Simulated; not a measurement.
# C2Rb2Pd, r2SCAN: a self-consistent calculation at fixed positions

Program: an electronic-structure code (development build), plane waves with its own PAW datasets. The cell is disordered. It was generated, and needn't be a real material.

## Input

Lengths are in Å, energies in eV and positions fractional. Keys for the starting density, mixing and convergence are left out.

```yaml
crystal:
  lattice:
    - [5.409332, -0.248706, 0.404431]
    - [-0.511059, 5.656821, 0.482448]
    - [0.094093, -0.512683, 4.305151]
  atoms:
    - { symbol: C, position: [0.856342, 0.157185, 0.904747] }
    - { symbol: C, position: [0.073486, 0.954309, 0.414777] }
    - { symbol: Rb, position: [0.378294, 0.242774, 0.794478] }
    - { symbol: Rb, position: [0.928168, 0.681849, 0.921173] }
    - { symbol: Pd, position: [0.91093, 0.292227, 0.401917] }
kpoints:
  mp_grid: { grid: [4, 3, 4], shift: [0.0, 0.0, 0.5] }
magnetization:
  spin_polarized: false
scf:
  occupations: { method: fermi_dirac }
  lower_state_search: "off"
hamiltonian:
  pseudopotentials: { kind: paw }
  xc: r2scan
basis:
  ecutwfc: 500
```

## Result

- Free energy: -14035.3619 eV per cell, -2807.0724 eV per atom (its zero depends on the PAW datasets)
- Energy extrapolated to zero smearing: -14035.2655 eV per cell
- Valence electrons: 44
- k-points at the start of the run: 24
- Spin: not polarised

Electrons near each atom are the smooth valence density's integral over a sphere (radii in Å: C 1.06, Rb 1.40, Pd 1.40). The spheres may overlap, only waves up to 11 Å⁻¹ are summed, and the values aren't ionic charges.

| Atom | Electrons |
|---|---|
| C 1 | 3.26 |
| C 2 | 3.20 |
| Rb 3 | 7.53 |
| Rb 4 | 7.57 |
| Pd 5 | 17.24 |

Long-wave Fourier components of the smooth valence density, as its integral over the cell times exp(-iG·r), in electrons:

| h k l | d, Å | Re | Im |
|---|---|---|---|
| 0 1 0 | 5.652 | -1.31 | -17.9 |
| 1 0 0 | 5.360 | 19.7 | 7.74 |
| 0 0 1 | 4.313 | -5.05 | 0.31 |
| 1 -1 0 | 4.159 | -5.32 | 0.30 |
| 1 1 0 | 3.666 | 1.47 | -6.43 |
| 1 0 1 | 3.532 | -2.32 | -9.76 |
| 0 1 -1 | 3.467 | 2.95 | 9.47 |
| 0 1 1 | 3.392 | -2.82 | 10.7 |
| 1 0 -1 | 3.211 | -10.5 | 5.63 |
| 1 -1 1 | 3.142 | 14.0 | -1.53 |
| 1 1 1 | 2.868 | -16.2 | 5.98 |
| 1 -1 -1 | 2.865 | -1.60 | -13.7 |
| 0 2 0 | 2.826 | -15.0 | 1.75 |
| 1 1 -1 | 2.724 | 3.76 | 16.7 |

This state isn't known to be the ground state.
